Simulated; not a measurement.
# NaBiCs2Br6, a composed functional: a self-consistent calculation at fixed positions

Program: an electronic-structure code (development build), plane waves with its own PAW datasets. The cell is a known structure type with other elements put in, at an estimated volume, with no exact symmetry. It was generated, and needn't be a real material.

## Input

Lengths are in Å, energies in eV and positions fractional. Keys for the starting density, mixing and convergence are left out.

```yaml
crystal:
  lattice:
    - [0.1529837, 5.93681969, 5.77578716]
    - [5.75966816, 0.15938925, 5.76938262]
    - [5.70151648, 5.87226347, 0.21754093]
  atoms:
    - { symbol: Na, position: [0.991089, 0.006486, 0.961486] }
    - { symbol: Bi, position: [0.46887, 0.508889, 0.551525] }
    - { symbol: Cs, position: [0.178726, 0.261777, 0.262764] }
    - { symbol: Cs, position: [0.773822, 0.715734, 0.749416] }
    - { symbol: Br, position: [0.733639, 0.267971, 0.274868] }
    - { symbol: Br, position: [0.234477, 0.760469, 0.233215] }
    - { symbol: Br, position: [0.256353, 0.788846, 0.725161] }
    - { symbol: Br, position: [0.726005, 0.274606, 0.787564] }
    - { symbol: Br, position: [0.255318, 0.221117, 0.76172] }
    - { symbol: Br, position: [0.707722, 0.750503, 0.250009] }
kpoints:
  mp_grid: { grid: [3, 3, 3], shift: [0.0, 0.5, 0.5] }
magnetization:
  spin_polarized: false
scf:
  occupations: { method: fermi_dirac }
  lower_state_search: "off"
hamiltonian:
  pseudopotentials: { kind: paw }
  xc: { exchange: { b88: 0.12, rpw86: 0.88 }, correlation: lyp }
basis:
  ecutwfc: 420
```

## Result

- Free energy: -42294.3252 eV per cell, -4229.4325 eV per atom (its zero depends on the PAW datasets)
- Energy extrapolated to zero smearing: -42294.3252 eV per cell
- Valence electrons: 84
- k-points at the start of the run: 14
- Spin: not polarised

Electrons near each atom are the smooth valence density's integral over a sphere (radii in Å: Na 1.40, Bi 1.40, Cs 1.40, Br 1.40). The spheres may overlap, only waves up to 11 Å⁻¹ are summed, and the values aren't ionic charges.

| Atom | Electrons |
|---|---|
| Na 1 | 8.38 |
| Bi 2 | 12.61 |
| Cs 3 | 6.64 |
| Cs 4 | 6.64 |
| Br 5 | 6.06 |
| Br 6 | 6.02 |
| Br 7 | 6.15 |
| Br 8 | 6.08 |
| Br 9 | 6.07 |
| Br 10 | 6.08 |

Long-wave Fourier components of the smooth valence density, as its integral over the cell times exp(-iG·r), in electrons:

| h k l | d, Å | Re | Im |
|---|---|---|---|
| 1 1 1 | 6.801 | -5.15 | 3.61 |
| 1 0 0 | 6.559 | -3.12 | -1.65 |
| 0 1 0 | 6.557 | -5.02 | 0.20 |
| 0 0 1 | 6.463 | -3.93 | 5.59 |
| 1 0 1 | 5.821 | 18.3 | -0.01 |
| 1 1 0 | 5.658 | 18.7 | -4.63 |
| 0 1 1 | 5.651 | 17.4 | -2.53 |
| 2 1 1 | 4.138 | 17.2 | 1.13 |
| 1 1 2 | 4.086 | 16.4 | 3.37 |
| 1 2 1 | 4.074 | 17.6 | 0.78 |
| 1 -1 0 | 4.024 | 16.8 | 0.23 |
| 0 1 -1 | 3.981 | 16.8 | -0.58 |
| 1 0 -1 | 3.926 | 15.6 | 5.09 |
| 2 1 2 | 3.558 | -5.24 | 6.92 |

This state isn't known to be the ground state.
